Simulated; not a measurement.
# Pr2O4, r2SCAN +U: a self-consistent calculation at fixed positions

Program: an electronic-structure code (development build), plane waves with its own PAW datasets. The cell is a known structure type with other elements put in, at an estimated volume. It was generated, and needn't be a real material.

## Input

Lengths are in Å, energies in eV and positions fractional. Keys for the starting density, mixing and convergence are left out.

```yaml
crystal:
  lattice:
    - [2.75647475, 2.75647475, 0.0]
    - [-2.75647475, 2.75647475, 0.0]
    - [0.0, 0.0, 5.5129495]
  atoms:
    - { symbol: Pr, position: [0.0, 0.0, 0.0], spin: 2.0 }
    - { symbol: Pr, position: [0.5, 0.5, 0.5], spin: 2.0 }
    - { symbol: O, position: [0.5, 0.0, 0.25] }
    - { symbol: O, position: [0.0, 0.5, 0.75] }
    - { symbol: O, position: [0.5, 0.0, 0.75] }
    - { symbol: O, position: [0.0, 0.5, 0.25] }
kpoints:
  mp_grid: { grid: [5, 5, 3], shift: [0.0, 0.0, 0.5] }
magnetization:
  spin_polarized: true
scf:
  occupations: { method: fermi_dirac, width: 0.0126 }
hamiltonian:
  pseudopotentials: { kind: paw }
  xc: r2scan
  hubbard:
    sites: [{ species: Pr, l: f, u_eff: 6.41 }]
    projectors: all-electron-ortho-atomic
basis:
  ecutwfc: 500
```

## Result

- Free energy: -16176.7123 eV per cell, -2696.1187 eV per atom (its zero depends on the PAW datasets)
- Energy extrapolated to zero smearing: -16176.7101 eV per cell
- Valence electrons: 50
- k-points at the start of the run: 12
- Spin: collinear
- Total spin moment of the cell: about 2.0 μB

Electrons near each atom are the smooth valence density's integral over a sphere (radii in Å: Pr 1.40, O 0.95). The spheres may overlap, only waves up to 11 Å⁻¹ are summed, and the values aren't ionic charges. The spin moments are the program's own, from other spheres that don't overlap.

| Atom | Electrons | Spin moment, μB |
|---|---|---|
| Pr 1 | 10.44 | 1.77 |
| Pr 2 | 10.44 | 1.77 |
| O 3 | 5.66 | -0.46 |
| O 4 | 5.66 | -0.46 |
| O 5 | 5.66 | -0.46 |
| O 6 | 5.66 | -0.46 |

Long-wave Fourier components of the smooth valence density, as its integral over the cell times exp(-iG·r), in electrons:

| h k l | d, Å | Re | Im |
|---|---|---|---|
| 0 1 1 | 3.183 | 12.1 | 0.00 |
| 0 1 -1 | 3.183 | 12.1 | 0.00 |
| 1 0 1 | 3.183 | 12.1 | 0.00 |
| 1 0 -1 | 3.183 | 12.1 | 0.00 |
| 1 1 0 | 2.756 | -7.31 | 0.00 |
| 0 0 2 | 2.756 | -7.24 | 0.00 |
| 1 -1 0 | 2.756 | -7.31 | 0.00 |
| 0 2 0 | 1.949 | 16.1 | 0.00 |
| 1 1 2 | 1.949 | 16.0 | 0.00 |
| 1 1 -2 | 1.949 | 16.0 | 0.00 |
| 1 -1 2 | 1.949 | 16.0 | 0.00 |
| 1 -1 -2 | 1.949 | 16.0 | 0.00 |
| 2 0 0 | 1.949 | 16.1 | 0.00 |
| 1 2 1 | 1.662 | 2.25 | 0.00 |

A later search on this cell and these settings reached a state 13 meV per atom lower, so the state above isn't the ground state. An open f shell has many self-consistent states, and a run often ends in a higher one.
